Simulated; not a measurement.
# Ga2SiTi3Sc3, a composed functional: a self-consistent calculation at fixed positions

Program: an electronic-structure code (development build), plane waves with its own PAW datasets. The cell is a known structure type with other elements put in, at an estimated volume. It was generated, and needn't be a real material.

## Input

Lengths are in Å, energies in eV and positions fractional. Keys for the starting density, mixing and convergence are left out.

```yaml
crystal:
  lattice:
    - [3.364972, 5.828303, 0.0]
    - [-3.364972, 5.828303, 0.0]
    - [0.0, 0.0, 4.108329]
  atoms:
    - { symbol: Ga, position: [0.3333, 0.3334, 0.0] }
    - { symbol: Ga, position: [0.6667, 0.6666, 0.0] }
    - { symbol: Si, position: [0.0, 0.0, 0.5] }
    - { symbol: Ti, position: [0.237, 0.763, 0.0] }
    - { symbol: Ti, position: [0.763, 0.0, 0.0] }
    - { symbol: Ti, position: [0.0, 0.237, 0.0] }
    - { symbol: Sc, position: [0.567, 0.433, 0.5] }
    - { symbol: Sc, position: [0.433, 0.0, 0.5] }
    - { symbol: Sc, position: [0.0, 0.567, 0.5] }
kpoints:
  mp_grid: { grid: [2, 2, 3], shift: [0, 0, 0] }
magnetization:
  spin_polarized: false
scf:
  occupations: { method: fermi_dirac }
hamiltonian:
  pseudopotentials: { kind: paw }
  xc:
    exchange: hjs_pbesol
    correlation: pbesol
    exx: { coeff: 0.285, omega: 0.267 }
basis:
  ecutwfc: 420
```

## Result

The hybrid ran on the mesh above. Its free energy and density were then corrected to a 3×3×5 mesh, by adding the change that a PBEsol run showed between the two meshes.

- Free energy: -21948.5770 eV per cell, -2438.7308 eV per atom (its zero depends on the PAW datasets)
- Valence electrons: 99
- k-points at the start of the run: 6
- Spin: not polarised

Electrons near each atom are the smooth valence density's integral over a sphere (radii in Å: Ga 1.40, Si 1.40, Ti 1.40, Sc 1.40). The spheres may overlap, only waves up to 11 Å⁻¹ are summed, and the values aren't ionic charges.

| Atom | Electrons |
|---|---|
| Ga 1 | 12.44 |
| Ga 2 | 12.44 |
| Si 3 | 3.63 |
| Ti 4 | 10.98 |
| Ti 5 | 10.98 |
| Ti 6 | 10.98 |
| Sc 7 | 9.46 |
| Sc 8 | 9.46 |
| Sc 9 | 9.46 |

Long-wave Fourier components of the smooth valence density, as its integral over the cell times exp(-iG·r), in electrons:

| h k l | d, Å | Re | Im |
|---|---|---|---|
| 1 0 0 | 5.828 | -4.33 | 0.00 |
| 1 1 0 | 5.828 | -4.33 | 0.00 |
| 0 1 0 | 5.828 | -4.34 | 0.00 |
| 0 0 1 | 4.108 | 22.3 | 0.00 |
| 2 1 0 | 3.365 | 6.56 | -3.66 |
| 1 2 0 | 3.365 | 6.56 | 3.66 |
| 1 -1 0 | 3.365 | 6.56 | 3.66 |
| 1 0 1 | 3.358 | 3.70 | 0.00 |
| 1 0 -1 | 3.358 | 3.70 | 0.00 |
| 1 1 1 | 3.358 | 3.70 | 0.00 |
| 1 1 -1 | 3.358 | 3.70 | 0.00 |
| 0 1 1 | 3.358 | 3.70 | 0.00 |
| 0 1 -1 | 3.358 | 3.70 | 0.00 |
| 2 0 0 | 2.914 | -0.65 | 0.00 |

This state isn't known to be the ground state.
